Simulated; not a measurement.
# Zn2O2F, r2SCAN: a self-consistent calculation at fixed positions

Program: an electronic-structure code (development build), plane waves with its own PAW datasets. The cell is a crystal's, with a point defect. It was generated, and needn't be a real material.

## Input

Lengths are in Å, energies in eV and positions fractional. Keys for the starting density, mixing and convergence are left out.

```yaml
crystal:
  lattice:
    - [1.686113, 3.065691, -0.016496]
    - [-1.808974, 3.136625, -0.016739]
    - [0.000379, -0.029925, 5.516876]
  atoms:
    - { symbol: Zn, position: [0.320639, 0.371443, 0.000436] }
    - { symbol: Zn, position: [0.697877, 0.662045, 0.50372] }
    - { symbol: O, position: [0.328974, 0.31386, 0.400925] }
    - { symbol: O, position: [0.663223, 0.665123, 0.887597] }
    - { symbol: F, position: [0.12172, 0.915048, 0.70943] }
kpoints:
  mp_grid: { grid: [6, 6, 3], shift: [0.5, 0.5, 0.5] }
magnetization:
  spin_polarized: true
scf:
  occupations: { method: fermi_dirac, width: 0.0311 }
hamiltonian:
  pseudopotentials: { kind: paw }
  xc: r2scan
basis:
  ecutwfc: 500
```

## Result

- Free energy: -8595.4411 eV per cell, -1719.0882 eV per atom (its zero depends on the PAW datasets)
- Energy extrapolated to zero smearing: -8595.4411 eV per cell
- Valence electrons: 43
- k-points at the start of the run: 54
- Spin: collinear
- Total spin moment of the cell: about 1.0 μB

Electrons near each atom are the smooth valence density's integral over a sphere (radii in Å: Zn 1.40, O 0.95, F 0.96). The spheres may overlap, only waves up to 11 Å⁻¹ are summed, and the values aren't ionic charges. The spin moments are the program's own, from other spheres that don't overlap.

| Atom | Electrons | Spin moment, μB |
|---|---|---|
| Zn 1 | 11.06 | 0.03 |
| Zn 2 | 11.35 | 0.02 |
| O 3 | 5.59 | 0.11 |
| O 4 | 5.56 | 0.49 |
| F 5 | 6.68 | 0.31 |

Long-wave Fourier components of the smooth valence density, as its integral over the cell times exp(-iG·r), in electrons:

| h k l | d, Å | Re | Im |
|---|---|---|---|
| 0 0 1 | 5.517 | -2.06 | 6.83 |
| 1 1 0 | 3.099 | -8.09 | -0.28 |
| 0 1 0 | 3.097 | -9.70 | 3.57 |
| 1 0 0 | 2.992 | -6.79 | -3.53 |
| 0 0 2 | 2.758 | 13.5 | 5.23 |
| 1 1 -1 | 2.715 | -3.96 | 3.40 |
| 0 1 -1 | 2.706 | 4.54 | -11.1 |
| 0 1 1 | 2.694 | -9.90 | -3.53 |
| 1 1 1 | 2.690 | 7.11 | 13.4 |
| 1 0 -1 | 2.636 | -0.62 | -11.3 |
| 1 0 1 | 2.624 | -3.03 | -4.63 |
| 1 1 -2 | 2.071 | -10.7 | 7.26 |
| 0 1 -2 | 2.065 | -13.2 | 2.82 |
| 0 1 2 | 2.054 | -10.4 | -5.60 |

This state isn't known to be the ground state.
